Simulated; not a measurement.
# Rb2Se, ωPBEh: a self-consistent calculation at fixed positions

Program: an electronic-structure code (development build), plane waves with its own PAW datasets. The cell is a known structure type with other elements put in, at an estimated volume. It was generated, and needn't be a real material.

## Input

Lengths are in Å, energies in eV and positions fractional. Keys for the starting density, mixing and convergence are left out.

```yaml
crystal:
  lattice:
    - [0.0, 3.946421, 3.946421]
    - [3.946421, 0.0, 3.946421]
    - [3.946421, 3.946421, 0.0]
  atoms:
    - { symbol: Rb, position: [0.25, 0.25, 0.25] }
    - { symbol: Rb, position: [0.75, 0.75, 0.75] }
    - { symbol: Se, position: [0.0, 0.0, 0.0] }
kpoints:
  mp_grid: { grid: [2, 2, 2], shift: [0, 0, 0] }
magnetization:
  spin_polarized: false
scf:
  occupations: { method: fermi_dirac }
hamiltonian:
  pseudopotentials: { kind: paw }
  xc: wpbeh
basis:
  ecutwfc: 420
```

## Result

The hybrid ran on the mesh above. Its free energy and density were then corrected to a 4×4×4 mesh, by adding the change that a PBE run showed between the two meshes.

- Free energy: -12011.7449 eV per cell, -4003.9150 eV per atom (its zero depends on the PAW datasets)
- Valence electrons: 34
- k-points at the start of the run: 3
- Spin: not polarised

Electrons near each atom are the smooth valence density's integral over a sphere (radii in Å: Rb 1.40, Se 1.40). The spheres may overlap, only waves up to 11 Å⁻¹ are summed, and the values aren't ionic charges.

| Atom | Electrons |
|---|---|
| Rb 1 | 7.47 |
| Rb 2 | 7.47 |
| Se 3 | 15.01 |

Long-wave Fourier components of the smooth valence density, as its integral over the cell times exp(-iG·r), in electrons:

| h k l | d, Å | Re | Im |
|---|---|---|---|
| 0 0 1 | 4.557 | 13.7 | 0.00 |
| 0 1 0 | 4.557 | 13.7 | 0.00 |
| 1 0 0 | 4.557 | 13.7 | 0.00 |
| 1 1 1 | 4.557 | 13.7 | 0.00 |
| 0 1 1 | 3.946 | 1.75 | 0.00 |
| 1 0 1 | 3.946 | 1.75 | 0.00 |
| 1 1 0 | 3.946 | 1.75 | 0.00 |
| 0 1 -1 | 2.791 | 17.9 | 0.00 |
| 1 0 -1 | 2.791 | 17.9 | 0.00 |
| 1 1 2 | 2.791 | 17.9 | 0.00 |
| 1 2 1 | 2.791 | 17.9 | 0.00 |
| 1 -1 0 | 2.791 | 17.9 | 0.00 |
| 2 1 1 | 2.791 | 17.9 | 0.00 |
| 0 1 2 | 2.380 | 9.02 | 0.00 |

This state isn't known to be the ground state.
